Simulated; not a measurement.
# CrCo, PBE with spin-orbit coupling: a self-consistent calculation at fixed positions

Program: an electronic-structure code (development build), plane waves with its own PAW datasets. The cell is a known structure type with other elements put in, at an estimated volume. It was generated, and needn't be a real material.

## Input

Lengths are in Å, energies in eV and positions fractional. Keys for the starting density, mixing and convergence are left out.

```yaml
crystal:
  lattice:
    - [2.49268526, 0.0, 0.0]
    - [-1.24634263, 2.15872876, 0.0]
    - [0.0, 0.0, 4.03815012]
  atoms:
    - { symbol: Cr, position: [0.333333333, 0.666666667, 0.25], spin: 2.42, spin_axis: [0.53405, -0.70658, -0.46427] }
    - { symbol: Co, position: [0.666666667, 0.333333333, 0.75], spin: 2.42, spin_axis: [0.5131, -0.72359, 0.46167] }
kpoints:
  mp_grid: { grid: [8, 8, 5], shift: [0.0, 0.0, 0.5] }
magnetization:
  noncollinear: true
  spin_orbit: true
scf:
  occupations: { method: methfessel_paxton, width: 0.0597 }
hamiltonian:
  pseudopotentials: { kind: paw_fr }
  xc: pbe
basis:
  ecutwfc: 420
```

## Result

The moments were held by a constraint that the input above leaves out: spin_locking {"lock_directions": true}.

- Free energy: -8504.0483 eV per cell, -4252.0242 eV per atom (its zero depends on the PAW datasets)
- Energy extrapolated to zero smearing: -8504.0482 eV per cell
- Valence electrons: 31
- k-points at the start of the run: 320
- Spin: spinor wavefunctions
- Total spin moment of the cell: about (0.2, -0.3, 0.2) μB

Electrons near each atom are the smooth valence density's integral over a sphere (radii in Å: Cr 1.40, Co 1.39). The spheres may overlap, only waves up to 11 Å⁻¹ are summed, and the values aren't ionic charges. The spin moments are the program's own, under a smooth weight round each atom that overlaps its neighbours', so an atom can show some of a neighbour's spin and they needn't add up to the total.

| Atom | Electrons | Spin moment (x, y, z), μB |
|---|---|---|
| Cr 1 | 14.09 | 0.00, 0.00, 0.00 |
| Co 2 | 17.28 | 0.23, -0.32, 0.20 |

Long-wave Fourier components of the smooth valence density, as its integral over the cell times exp(-iG·r), in electrons:

| h k l | d, Å | Re | Im |
|---|---|---|---|
| 0 0 1 | 4.038 | 0.00 | 3.19 |
| 0 1 0 | 2.159 | -8.62 | -2.66 |
| 1 0 0 | 2.159 | -8.62 | 2.66 |
| 1 -1 0 | 2.159 | -8.62 | -2.66 |
| 0 0 2 | 2.019 | -16.2 | 0.00 |
| 0 1 1 | 1.904 | 13.2 | -1.47 |
| 0 1 -1 | 1.904 | -13.2 | 1.47 |
| 1 0 1 | 1.904 | -13.2 | -1.47 |
| 1 0 -1 | 1.904 | 13.2 | 1.47 |
| 1 -1 1 | 1.904 | 13.2 | -1.47 |
| 1 -1 -1 | 1.904 | -13.2 | 1.47 |
| 0 1 2 | 1.475 | 5.62 | 2.21 |
| 0 1 -2 | 1.475 | 5.62 | 2.21 |
| 1 0 2 | 1.475 | 5.62 | -2.21 |
